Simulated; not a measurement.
# Zn4Tb2, PBE: a self-consistent calculation at fixed positions

Program: an electronic-structure code (development build), plane waves with its own PAW datasets. The cell is a known structure type with other elements put in, then strained and with its atoms displaced. It was generated, and needn't be a real material.

## Input

Lengths are in Å, energies in eV and positions fractional. Keys for the starting density, mixing and convergence are left out.

```yaml
crystal:
  lattice:
    - [-0.006887, 3.815411, 3.782277]
    - [3.809832, -0.032661, 3.808051]
    - [3.790153, 3.821505, -0.012982]
  atoms:
    - { symbol: Zn, position: [0.628433, 0.651019, 0.662876] }
    - { symbol: Zn, position: [0.121538, 0.639987, 0.616658] }
    - { symbol: Zn, position: [0.596992, 0.630348, 0.136224] }
    - { symbol: Zn, position: [0.661193, 0.174608, 0.603491] }
    - { symbol: Tb, position: [0.997838, 0.029574, 0.971865] }
    - { symbol: Tb, position: [0.253137, 0.230164, 0.250086] }
kpoints:
  mp_grid: { grid: [4, 4, 4], shift: [0.0, 0.5, 0.5] }
magnetization:
  spin_polarized: false
scf:
  occupations: { method: fermi_dirac }
  lower_state_search: "off"
hamiltonian:
  pseudopotentials: { kind: paw }
  xc: pbe
basis:
  ecutwfc: 420
```

## Result

- Free energy: -33155.3470 eV per cell, -5525.8912 eV per atom (its zero depends on the PAW datasets)
- Energy extrapolated to zero smearing: -33154.6031 eV per cell
- Valence electrons: 86
- k-points at the start of the run: 32
- Spin: not polarised

Electrons near each atom are the smooth valence density's integral over a sphere (radii in Å: Zn 1.40, Tb 1.40). The spheres may overlap, only waves up to 11 Å⁻¹ are summed, and the values aren't ionic charges.

| Atom | Electrons |
|---|---|
| Zn 1 | 11.42 |
| Zn 2 | 11.41 |
| Zn 3 | 11.43 |
| Zn 4 | 11.43 |
| Tb 5 | 16.99 |
| Tb 6 | 16.98 |

Long-wave Fourier components of the smooth valence density, as the integral over the cell of the density times exp(-iG·r), in electrons:

| h k l | d, Å | Re | Im |
|---|---|---|---|
| 0 1 0 | 4.433 | 1.80 | -3.06 |
| 0 0 1 | 4.403 | 0.36 | 1.68 |
| 1 0 0 | 4.393 | 1.18 | 0.07 |
| 1 1 1 | 4.383 | -0.58 | -0.03 |
| 1 0 1 | 3.835 | -5.32 | 3.17 |
| 0 1 1 | 3.803 | -1.35 | -1.26 |
| 1 1 0 | 3.801 | 5.08 | -4.93 |
| 0 1 -1 | 2.713 | 21.3 | 0.12 |
| 1 -1 0 | 2.710 | 20.8 | 1.78 |
| 1 2 1 | 2.693 | 24.0 | 9.50 |
| 1 1 2 | 2.691 | 22.4 | 6.03 |
| 2 1 1 | 2.686 | 20.1 | 1.76 |
| 1 0 -1 | 2.684 | 20.6 | -4.73 |
| 1 -1 1 | 2.320 | 20.3 | -12.5 |

This state isn't known to be the ground state. Spin polarisation was switched off, and a magnetic state may lie much lower.
